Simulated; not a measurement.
# Sc6Sb2Fe, PBE: a self-consistent calculation at fixed positions

Program: an electronic-structure code (development build), plane waves with its own PAW datasets. The cell is strained, with displaced atoms. It was generated, and needn't be a real material.

## Input

Lengths are in Å, energies in eV and positions fractional. Keys for the starting density, mixing and convergence are left out.

```yaml
crystal:
  lattice:
    - [3.69561, 6.40206, -0.002256]
    - [-3.708646, 6.409586, -0.007229]
    - [0.002581, -0.002841, 3.841412]
  atoms:
    - { symbol: Sc, position: [0.231849, 0.761166, 0.013426] }
    - { symbol: Sc, position: [0.766071, 0.997942, 0.992398] }
    - { symbol: Sc, position: [0.990775, 0.248722, 0.004485] }
    - { symbol: Sb, position: [0.33882, 0.336987, 0.99047] }
    - { symbol: Sb, position: [0.667155, 0.665577, 0.980662] }
    - { symbol: Sc, position: [0.606977, 0.390674, 0.491636] }
    - { symbol: Sc, position: [0.397857, 0.00726, 0.515342] }
    - { symbol: Sc, position: [0.007508, 0.603326, 0.489743] }
    - { symbol: Fe, position: [0.985411, 0.009415, 0.513041] }
kpoints:
  mp_grid: { grid: [3, 3, 5], shift: [0.0, 0.0, 0.0] }
magnetization:
  spin_polarized: false
scf:
  occupations: { method: fermi_dirac }
  lower_state_search: "off"
hamiltonian:
  pseudopotentials: { kind: paw }
  xc: pbe
basis:
  ecutwfc: 420
```

## Result

- Free energy: -30269.1779 eV per cell, -3363.2420 eV per atom (its zero depends on the PAW datasets)
- Energy extrapolated to zero smearing: -30269.0323 eV per cell
- Valence electrons: 112
- k-points at the start of the run: 23
- Spin: not polarised

Electrons near each atom are the smooth valence density's integral over a sphere (radii in Å: Sc 1.40, Sb 1.40, Fe 1.40). The spheres may overlap, only waves up to 11 Å⁻¹ are summed, and the values aren't ionic charges.

| Atom | Electrons |
|---|---|
| Sc 1 | 9.70 |
| Sc 2 | 9.79 |
| Sc 3 | 9.72 |
| Sb 4 | 13.45 |
| Sb 5 | 13.41 |
| Sc 6 | 9.60 |
| Sc 7 | 9.54 |
| Sc 8 | 9.58 |
| Fe 9 | 15.85 |

Long-wave Fourier components of the smooth valence density, as its integral over the cell times exp(-iG·r), in electrons:

| h k l | d, Å | Re | Im |
|---|---|---|---|
| 0 1 0 | 6.416 | 6.21 | -1.39 |
| 1 1 0 | 6.406 | 7.78 | 2.14 |
| 1 0 0 | 6.405 | 7.33 | 1.98 |
| 0 0 1 | 3.841 | 8.23 | 2.39 |
| 1 2 0 | 3.703 | 16.6 | -2.65 |
| 1 -1 0 | 3.702 | 16.3 | -0.99 |
| 2 1 0 | 3.696 | 19.3 | 3.88 |
| 0 1 -1 | 3.299 | -10.6 | -0.36 |
| 1 1 -1 | 3.297 | -9.89 | 0.50 |
| 1 0 1 | 3.295 | -10.5 | -1.20 |
| 1 0 -1 | 3.294 | -8.69 | 0.41 |
| 0 1 1 | 3.293 | -10.6 | 3.00 |
| 1 1 1 | 3.292 | -8.60 | -1.44 |
| 0 2 0 | 3.208 | 5.96 | -0.77 |

This state isn't known to be the ground state.
